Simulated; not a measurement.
# HfSn2As2, HSE06 with spin-orbit coupling: a self-consistent calculation at fixed positions

Program: an electronic-structure code (development build), plane waves with its own PAW datasets. The cell is a known structure type with other elements put in, then strained and with its atoms displaced. It was generated, and needn't be a real material.

## Input

Lengths are in Å, energies in eV and positions fractional. Keys for the starting density, mixing and convergence are left out.

```yaml
crystal:
  lattice:
    - [2.036337, 3.521169, -0.001153]
    - [-2.034517, 3.520118, -0.00605]
    - [0.009771, -2.355908, 8.58901]
  atoms:
    - { symbol: Hf, position: [0.030113, 0.024534, 0.006096] }
    - { symbol: Sn, position: [0.292037, 0.155276, 0.600694] }
    - { symbol: Sn, position: [0.736821, 0.879313, 0.389165] }
    - { symbol: As, position: [0.428378, 0.416919, 0.234604] }
    - { symbol: As, position: [0.599945, 0.560705, 0.76047] }
kpoints:
  mp_grid: { grid: [3, 3, 1], shift: [0, 0, 0] }
magnetization:
  noncollinear: true
  spin_orbit: true
scf:
  occupations: { method: fermi_dirac }
hamiltonian:
  pseudopotentials: { kind: paw_fr }
  xc: hse06
basis:
  ecutwfc: 420
```

## Result

The hybrid ran on the mesh above. Its free energy and density were then corrected to a 5×5×2 mesh, by adding the change that a PBE run showed between the two meshes.

- Free energy: -37487.6742 eV per cell, -7497.5348 eV per atom (its zero depends on the PAW datasets)
- Valence electrons: 84
- k-points at the start of the run: 5
- Spin: spinor wavefunctions, with every site's spin moment under 0.01 μB

Electrons near each atom are the smooth valence density's integral over a sphere (radii in Å: Hf 1.40, Sn 1.40, As 1.40). The spheres may overlap, only waves up to 11 Å⁻¹ are summed, and the values aren't ionic charges.

| Atom | Electrons |
|---|---|
| Hf 1 | 23.52 |
| Sn 2 | 12.38 |
| Sn 3 | 12.40 |
| As 4 | 14.17 |
| As 5 | 14.10 |

Long-wave Fourier components of the smooth valence density, as its integral over the cell times exp(-iG·r), in electrons:

| h k l | d, Å | Re | Im |
|---|---|---|---|
| 0 0 1 | 8.587 | 6.40 | -1.55 |
| 0 0 2 | 4.293 | 1.76 | -2.02 |
| 1 0 0 | 3.493 | -3.45 | -1.61 |
| 0 1 0 | 3.490 | 10.6 | -5.62 |
| 1 1 -1 | 3.489 | 7.12 | -6.63 |
| 0 1 -1 | 3.401 | 8.86 | 0.74 |
| 1 0 -1 | 3.399 | 19.4 | -2.74 |
| 1 1 0 | 3.394 | 14.2 | -3.43 |
| 1 0 1 | 3.094 | 17.5 | -3.82 |
| 1 1 -2 | 3.092 | 7.59 | -5.20 |
| 0 1 1 | 3.087 | 6.09 | -4.26 |
| 0 1 -2 | 2.913 | 49.8 | -2.96 |
| 1 0 -2 | 2.908 | 49.0 | -6.27 |
| 1 1 1 | 2.904 | 48.4 | -8.93 |

This state isn't known to be the ground state.
